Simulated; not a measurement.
# AuDy2Si4Al6, r2SCAN: a self-consistent calculation at fixed positions

Program: an electronic-structure code (development build), plane waves with its own PAW datasets. The cell is strained, with displaced atoms. It was generated, and needn't be a real material.

## Input

Lengths are in Å, energies in eV and positions fractional. Keys for the starting density, mixing and convergence are left out.

```yaml
crystal:
  lattice:
    - [3.956788, -0.09286, 0.026328]
    - [-2.058813, 3.634201, 0.020501]
    - [-1.899875, 1.397865, 16.517776]
  atoms:
    - { symbol: Au, position: [0.046491, 0.009082, 0.998141] }
    - { symbol: Dy, position: [0.450989, 0.570173, 0.306566] }
    - { symbol: Dy, position: [0.580587, 0.448135, 0.699643] }
    - { symbol: Si, position: [0.119048, 0.858488, 0.406463] }
    - { symbol: Si, position: [0.835625, 0.100906, 0.599802] }
    - { symbol: Si, position: [0.73125, 0.26146, 0.203837] }
    - { symbol: Si, position: [0.245596, 0.729127, 0.7984] }
    - { symbol: Al, position: [0.688517, 0.326933, 0.052889] }
    - { symbol: Al, position: [0.337742, 0.689775, 0.949855] }
    - { symbol: Al, position: [0.069639, 0.974228, 0.152661] }
    - { symbol: Al, position: [0.986527, 0.076453, 0.840981] }
    - { symbol: Al, position: [0.784863, 0.18119, 0.439608] }
    - { symbol: Al, position: [0.181564, 0.794803, 0.556749] }
kpoints:
  mp_grid: { grid: [5, 5, 1], shift: [0.0, 0.5, 0.0] }
magnetization:
  spin_polarized: false
scf:
  occupations: { method: fermi_dirac }
  lower_state_search: standard
hamiltonian:
  pseudopotentials: { kind: paw }
  xc: r2scan
basis:
  ecutwfc: 500
```

## Result

- Free energy: -40193.4604 eV per cell, -3091.8046 eV per atom (its zero depends on the PAW datasets)
- Energy extrapolated to zero smearing: -40193.1249 eV per cell
- Valence electrons: 93
- k-points at the start of the run: 13
- Spin: not polarised

Electrons near each atom are the smooth valence density's integral over a sphere (radii in Å: Au 1.40, Dy 1.40, Si 1.40, Al 1.40). The spheres may overlap, only waves up to 11 Å⁻¹ are summed, and the values aren't ionic charges.

| Atom | Electrons |
|---|---|
| Au 1 | 18.48 |
| Dy 2 | 17.97 |
| Dy 3 | 17.99 |
| Si 4 | 3.77 |
| Si 5 | 3.66 |
| Si 6 | 3.64 |
| Si 7 | 3.71 |
| Al 8 | 2.52 |
| Al 9 | 2.49 |
| Al 10 | 2.31 |
| Al 11 | 2.32 |
| Al 12 | 2.36 |
| Al 13 | 2.33 |

Long-wave Fourier components of the smooth valence density, as its integral over the cell times exp(-iG·r), in electrons:

| h k l | d, Å | Re | Im |
|---|---|---|---|
| 0 0 1 | 16.516 | 4.93 | 0.54 |
| 0 0 2 | 8.258 | -8.92 | 1.48 |
| 0 0 3 | 5.505 | 38.9 | -1.43 |
| 0 0 4 | 4.129 | 18.9 | 0.21 |
| 0 1 0 | 3.570 | -9.04 | 0.89 |
| 0 1 1 | 3.557 | 26.8 | -2.46 |
| 1 -1 -1 | 3.522 | -8.92 | -2.68 |
| 1 -1 0 | 3.497 | 27.9 | -4.12 |
| 0 1 -1 | 3.426 | 11.8 | -1.28 |
| 1 -1 -2 | 3.394 | 9.36 | -3.34 |
| 1 0 0 | 3.393 | -9.65 | -1.12 |
| 0 1 2 | 3.392 | 23.6 | -1.64 |
| 1 0 -1 | 3.356 | 26.5 | -5.86 |
| 1 -1 1 | 3.329 | 21.7 | -3.51 |

This state isn't known to be the ground state.
